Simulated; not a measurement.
# S6AuTa2, PBE: a self-consistent calculation at fixed positions

Program: an electronic-structure code (development build), plane waves with its own PAW datasets. The cell is a known structure type with other elements put in, then strained and with its atoms displaced. It was generated, and needn't be a real material.

## Input

Lengths are in Å, energies in eV and positions fractional. Keys for the starting density, mixing and convergence are left out.

```yaml
crystal:
  lattice:
    - [-0.055033, 3.385051, 0.028643]
    - [6.080899, -1.79165, 0.118696]
    - [-1.845618, 1.640313, -9.091213]
  atoms:
    - { symbol: S, position: [0.002068, 0.778167, 0.737685] }
    - { symbol: S, position: [0.940315, 0.228251, 0.237869] }
    - { symbol: Au, position: [0.000449, 0.011467, 0.016278] }
    - { symbol: S, position: [0.749942, 0.676402, 0.109349] }
    - { symbol: S, position: [0.243535, 0.288315, 0.876411] }
    - { symbol: Ta, position: [0.311681, 0.959043, 0.307213] }
    - { symbol: Ta, position: [0.750271, 0.094821, 0.700768] }
    - { symbol: S, position: [0.308561, 0.227917, 0.55422] }
    - { symbol: S, position: [0.618549, 0.769156, 0.476828] }
kpoints:
  mp_grid: { grid: [6, 3, 2], shift: [0.0, 0.0, 0.0] }
magnetization:
  spin_polarized: false
scf:
  occupations: { method: fermi_dirac }
  lower_state_search: "off"
hamiltonian:
  pseudopotentials: { kind: paw }
  xc: pbe
basis:
  ecutwfc: 420
```

## Result

- Free energy: -38430.4725 eV per cell, -4270.0525 eV per atom (its zero depends on the PAW datasets)
- Energy extrapolated to zero smearing: -38430.4232 eV per cell
- Valence electrons: 81
- k-points at the start of the run: 20
- Spin: not polarised

Electrons near each atom are the smooth valence density's integral over a sphere (radii in Å: S 1.32, Au 1.40, Ta 1.40). The spheres may overlap, only waves up to 11 Å⁻¹ are summed, and the values aren't ionic charges.

| Atom | Electrons |
|---|---|
| S 1 | 5.22 |
| S 2 | 5.56 |
| Au 3 | 18.10 |
| S 4 | 5.23 |
| S 5 | 5.52 |
| Ta 6 | 10.97 |
| Ta 7 | 11.36 |
| S 8 | 5.60 |
| S 9 | 5.28 |

Long-wave Fourier components of the smooth valence density, as its integral over the cell times exp(-iG·r), in electrons:

| h k l | d, Å | Re | Im |
|---|---|---|---|
| 0 0 1 | 9.062 | 7.52 | -0.23 |
| 0 1 0 | 5.907 | 34.8 | -4.71 |
| 0 1 -1 | 5.530 | -0.27 | 0.67 |
| 0 0 2 | 4.531 | 0.21 | -4.96 |
| 0 1 1 | 4.519 | 12.2 | -2.96 |
| 0 1 -2 | 4.046 | 2.13 | 3.86 |
| 0 1 2 | 3.268 | 0.74 | 0.89 |
| 1 -1 1 | 3.256 | 9.13 | 1.14 |
| 1 0 0 | 3.215 | 12.2 | 0.75 |
| 1 -1 0 | 3.207 | 13.6 | 1.57 |
| 1 0 1 | 3.131 | 9.55 | 2.35 |
| 0 0 3 | 3.021 | 15.3 | -3.57 |
| 0 2 -1 | 3.008 | 5.56 | 3.40 |
| 0 1 -3 | 2.964 | 12.3 | 1.68 |

This state isn't known to be the ground state.
